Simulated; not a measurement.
# Tl2Au6Rb4, r2SCAN: a self-consistent calculation at fixed positions

Program: an electronic-structure code (development build), plane waves with its own PAW datasets. The cell matches entry 4302645 of the Crystallography Open Database, at 1.032 times its volume per atom.

## Input

Lengths are in Å, energies in eV and positions fractional. Keys for the starting density, mixing and convergence are left out.

```yaml
crystal:
  lattice:
    - [5.719114, 0.0, 0.0]
    - [0.0, 6.81229, 0.0]
    - [0.0, 0.0, 9.139608]
  atoms:
    - { symbol: Tl, position: [0.25, 0.5, 0.57444] }
    - { symbol: Tl, position: [0.75, 0.5, 0.42556] }
    - { symbol: Au, position: [0.25, 0.20949, 0.78478] }
    - { symbol: Au, position: [0.25, 0.79051, 0.78478] }
    - { symbol: Au, position: [0.75, 0.79051, 0.21522] }
    - { symbol: Au, position: [0.75, 0.20949, 0.21522] }
    - { symbol: Au, position: [0.0, 0.0, 0.0] }
    - { symbol: Au, position: [0.5, 0.0, 0.0] }
    - { symbol: Rb, position: [0.25, 0.0, 0.3741] }
    - { symbol: Rb, position: [0.75, 0.0, 0.6259] }
    - { symbol: Rb, position: [0.25, 0.5, 0.1328] }
    - { symbol: Rb, position: [0.75, 0.5, 0.8672] }
kpoints:
  mp_grid: { grid: [3, 3, 2], shift: [0.0, 0.5, 0.0] }
magnetization:
  spin_polarized: false
scf:
  occupations: { method: gaussian, width: 0.2501 }
  lower_state_search: "off"
hamiltonian:
  pseudopotentials: { kind: paw }
  xc: r2scan
basis:
  ecutwfc: 500
```

## Result

- Free energy: -115014.1393 eV per cell, -9584.5116 eV per atom (its zero depends on the PAW datasets)
- Energy extrapolated to zero smearing: -115014.1184 eV per cell
- Valence electrons: 176
- k-points at the start of the run: 8
- Spin: not polarised

Electrons near each atom are the smooth valence density's integral over a sphere (radii in Å: Tl 1.40, Au 1.40, Rb 1.40). The spheres may overlap, only waves up to 11 Å⁻¹ are summed, and the values aren't ionic charges.

| Atom | Electrons |
|---|---|
| Tl 1 | 11.34 |
| Tl 2 | 11.34 |
| Au 3 | 17.87 |
| Au 4 | 17.87 |
| Au 5 | 17.87 |
| Au 6 | 17.87 |
| Au 7 | 17.84 |
| Au 8 | 17.84 |
| Rb 9 | 7.47 |
| Rb 10 | 7.47 |
| Rb 11 | 7.47 |
| Rb 12 | 7.47 |

Long-wave Fourier components of the smooth valence density, as its integral over the cell times exp(-iG·r), in electrons:

| h k l | d, Å | Re | Im |
|---|---|---|---|
| 0 0 1 | 9.140 | 29.5 | 0.00 |
| 0 1 0 | 6.812 | 29.0 | 0.00 |
| 0 1 1 | 5.462 | 36.4 | 0.00 |
| 0 1 -1 | 5.462 | 36.4 | 0.00 |
| 1 0 1 | 4.848 | 51.9 | 0.00 |
| 1 0 -1 | 4.848 | -51.9 | 0.00 |
| 0 0 2 | 4.570 | -14.8 | 0.00 |
| 1 1 1 | 3.950 | 6.32 | 0.00 |
| 1 1 -1 | 3.950 | -6.32 | 0.00 |
| 1 -1 1 | 3.950 | 6.32 | 0.00 |
| 1 -1 -1 | 3.950 | -6.32 | 0.00 |
| 0 1 2 | 3.795 | 5.82 | 0.00 |
| 0 1 -2 | 3.795 | 5.82 | 0.00 |
| 1 0 2 | 3.570 | 9.47 | 0.00 |

This state isn't known to be the ground state.
